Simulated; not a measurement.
# O6Pb2TeMg, PBE: a self-consistent calculation at fixed positions

Program: an electronic-structure code (development build), plane waves with its own PAW datasets. The cell is disordered. It was generated, and needn't be a real material.

## Input

Lengths are in Å, energies in eV and positions fractional. Keys for the starting density, mixing and convergence are left out.

```yaml
crystal:
  lattice:
    - [5.229179, 0.597385, 0.241012]
    - [-0.12904, 4.841505, -0.674271]
    - [0.122343, 0.983705, 5.461029]
  atoms:
    - { symbol: O, position: [0.971607, 0.451975, 0.124807] }
    - { symbol: O, position: [0.618348, 0.442913, 0.204303] }
    - { symbol: O, position: [0.697062, 0.061579, 0.190673] }
    - { symbol: O, position: [0.87516, 0.923184, 0.904531] }
    - { symbol: O, position: [0.162543, 0.769494, 0.619164] }
    - { symbol: O, position: [0.95199, 0.529384, 0.797333] }
    - { symbol: Pb, position: [0.62815, 0.752735, 0.540229] }
    - { symbol: Pb, position: [0.292268, 0.776473, 0.059168] }
    - { symbol: Te, position: [0.972054, 0.200539, 0.491626] }
    - { symbol: Mg, position: [0.513474, 0.257831, 0.828917] }
kpoints:
  mp_grid: { grid: [4, 4, 3], shift: [0.5, 0.5, 0.5] }
magnetization:
  spin_polarized: false
scf:
  occupations: { method: fermi_dirac }
  lower_state_search: "off"
hamiltonian:
  pseudopotentials: { kind: paw }
  xc: pbe
basis:
  ecutwfc: 420
```

## Result

- Free energy: -36102.6208 eV per cell, -3610.2621 eV per atom (its zero depends on the PAW datasets)
- Energy extrapolated to zero smearing: -36102.5359 eV per cell
- Valence electrons: 90
- k-points at the start of the run: 24
- Spin: not polarised

Electrons near each atom are the smooth valence density's integral over a sphere (radii in Å: O 0.95, Pb 1.40, Te 1.40, Mg 1.40). The spheres may overlap, only waves up to 11 Å⁻¹ are summed, and the values aren't ionic charges.

| Atom | Electrons |
|---|---|
| O 1 | 5.41 |
| O 2 | 5.44 |
| O 3 | 5.41 |
| O 4 | 5.40 |
| O 5 | 5.45 |
| O 6 | 5.40 |
| Pb 7 | 12.05 |
| Pb 8 | 11.95 |
| Te 9 | 13.93 |
| Mg 10 | 8.86 |

Long-wave Fourier components of the smooth valence density, as its integral over the cell times exp(-iG·r), in electrons:

| h k l | d, Å | Re | Im |
|---|---|---|---|
| 0 0 1 | 5.526 | 0.09 | 3.46 |
| 1 0 0 | 5.233 | 5.17 | 10.9 |
| 0 1 0 | 4.872 | 0.40 | 4.04 |
| 1 0 1 | 3.970 | -4.32 | -5.07 |
| 0 1 1 | 3.715 | -6.13 | 3.48 |
| 1 1 0 | 3.711 | 9.25 | -5.04 |
| 1 0 -1 | 3.650 | -8.51 | -7.94 |
| 0 1 -1 | 3.597 | -0.72 | 1.74 |
| 1 -1 0 | 3.437 | -10.2 | 5.87 |
| 1 1 1 | 3.208 | -5.29 | 10.4 |
| 1 1 -1 | 2.967 | 11.2 | 20.0 |
| 1 -1 1 | 2.962 | -3.60 | -10.1 |
| 1 -1 -1 | 2.877 | -19.6 | -17.1 |
| 0 0 2 | 2.763 | 7.87 | -8.55 |

This state isn't known to be the ground state.
